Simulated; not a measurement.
# Cd2, r2SCAN: a self-consistent calculation at fixed positions

Program: an electronic-structure code (development build), plane waves with its own PAW datasets. The cell matches entry 9012436 of the Crystallography Open Database, at 1.038 times its volume per atom.

## Input

Lengths are in Å, energies in eV and positions fractional. Keys for the starting density, mixing and convergence are left out.

```yaml
crystal:
  lattice:
    - [1.504969, 2.606683, 0.0]
    - [-1.504969, 2.606683, 0.0]
    - [0.0, 0.0, 5.676372]
  atoms:
    - { symbol: Cd, position: [0.33333, 0.33334, 0.25] }
    - { symbol: Cd, position: [0.66666, 0.66667, 0.75] }
kpoints:
  mp_grid: { grid: [7, 7, 3], shift: [0.0, 0.0, 0.0] }
magnetization:
  spin_polarized: false
scf:
  occupations: { method: fermi_dirac, width: 0.0576 }
  lower_state_search: "off"
hamiltonian:
  pseudopotentials: { kind: paw }
  xc: r2scan
basis:
  ecutwfc: 500
```

## Result

- Free energy: -16536.4088 eV per cell, -8268.2044 eV per atom (its zero depends on the PAW datasets)
- Energy extrapolated to zero smearing: -16536.4065 eV per cell
- Valence electrons: 40
- k-points at the start of the run: 16
- Spin: not polarised

Electrons near each atom are the smooth valence density's integral over a sphere (radii in Å: Cd 1.40). The spheres may overlap, only waves up to 11 Å⁻¹ are summed, and the values aren't ionic charges.

| Atom | Electrons |
|---|---|
| Cd 1 | 18.72 |
| Cd 2 | 18.72 |

Long-wave Fourier components of the smooth valence density, as its integral over the cell times exp(-iG·r), in electrons:

| h k l | d, Å | Re | Im |
|---|---|---|---|
| 0 0 2 | 2.838 | -25.9 | 0.00 |
| 0 1 0 | 2.607 | -12.1 | 0.00 |
| 1 0 0 | 2.607 | -12.1 | 0.00 |
| 1 1 0 | 2.607 | -12.1 | 0.00 |
| 0 1 1 | 2.369 | -19.2 | 0.00 |
| 0 1 -1 | 2.369 | 19.2 | 0.00 |
| 1 0 1 | 2.369 | -19.2 | 0.00 |
| 1 0 -1 | 2.369 | 19.2 | 0.00 |
| 1 1 1 | 2.369 | 19.2 | 0.00 |
| 1 1 -1 | 2.369 | -19.2 | 0.00 |
| 1 1 2 | 1.920 | 8.79 | 0.00 |
| 1 1 -2 | 1.920 | 8.79 | 0.00 |
| 0 1 2 | 1.920 | 8.79 | 0.00 |
| 0 1 -2 | 1.920 | 8.79 | 0.00 |

This state isn't known to be the ground state.
